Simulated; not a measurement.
# DyAg4Sb2, a composed functional: a self-consistent calculation at fixed positions

Program: an electronic-structure code (development build), plane waves with its own PAW datasets. The cell is a known structure type with other elements put in, at an estimated volume. It was generated, and needn't be a real material.

## Input

Lengths are in Å, energies in eV and positions fractional. Keys for the starting density, mixing and convergence are left out.

```yaml
crystal:
  lattice:
    - [4.6476916, 0.0, 0.0]
    - [-2.32384531, 4.02502148, 0.0]
    - [0.0, -2.68334501, 8.1798349]
  atoms:
    - { symbol: Dy, position: [0.0, 0.0, 0.0] }
    - { symbol: Ag, position: [0.14193, 0.28386, 0.42579] }
    - { symbol: Ag, position: [0.85807, 0.71614, 0.57421] }
    - { symbol: Ag, position: [0.43502, 0.87004, 0.30506] }
    - { symbol: Ag, position: [0.56498, 0.12996, 0.69494] }
    - { symbol: Sb, position: [0.25457, 0.50914, 0.76371] }
    - { symbol: Sb, position: [0.74543, 0.49086, 0.23629] }
kpoints:
  mp_grid: { grid: [5, 5, 3], shift: [0.0, 0.5, 0.0] }
magnetization:
  spin_polarized: false
scf:
  occupations: { method: fermi_dirac }
  lower_state_search: "off"
hamiltonian:
  pseudopotentials: { kind: paw }
  xc:
    exchange: { pbe: { weight: 1.0, kappa: 1.067, mu: 0.1816 } }
    correlation: pbe
basis:
  ecutwfc: 420
```

## Result

- Free energy: -53723.1488 eV per cell, -7674.7355 eV per atom (its zero depends on the PAW datasets)
- Energy extrapolated to zero smearing: -53722.7284 eV per cell
- Valence electrons: 126
- k-points at the start of the run: 24
- Spin: not polarised

Electrons near each atom are the smooth valence density's integral over a sphere (radii in Å: Dy 1.40, Ag 1.40, Sb 1.40). The spheres may overlap, only waves up to 11 Å⁻¹ are summed, and the values aren't ionic charges.

| Atom | Electrons |
|---|---|
| Dy 1 | 17.81 |
| Ag 2 | 18.10 |
| Ag 3 | 18.10 |
| Ag 4 | 18.15 |
| Ag 5 | 18.15 |
| Sb 6 | 13.22 |
| Sb 7 | 13.22 |

Long-wave Fourier components of the smooth valence density, as its integral over the cell times exp(-iG·r), in electrons:

| h k l | d, Å | Re | Im |
|---|---|---|---|
| 0 0 1 | 8.180 | -23.2 | 0.00 |
| 0 0 2 | 4.090 | -11.8 | 0.00 |
| 1 0 0 | 3.972 | 5.66 | 0.00 |
| 1 -1 0 | 3.972 | 5.66 | 0.00 |
| 0 1 -1 | 3.972 | 5.66 | 0.00 |
| 1 0 -1 | 3.825 | 7.34 | 0.00 |
| 1 -1 1 | 3.825 | 7.34 | 0.00 |
| 0 1 0 | 3.825 | 7.35 | 0.00 |
| 1 0 1 | 3.365 | 6.40 | 0.00 |
| 1 -1 -1 | 3.365 | 6.40 | 0.00 |
| 0 1 -2 | 3.365 | 6.38 | 0.00 |
| 1 0 -2 | 3.112 | 15.6 | 0.00 |
| 1 -1 2 | 3.112 | 15.6 | 0.00 |
| 0 1 1 | 3.112 | 15.6 | 0.00 |

This state isn't known to be the ground state.
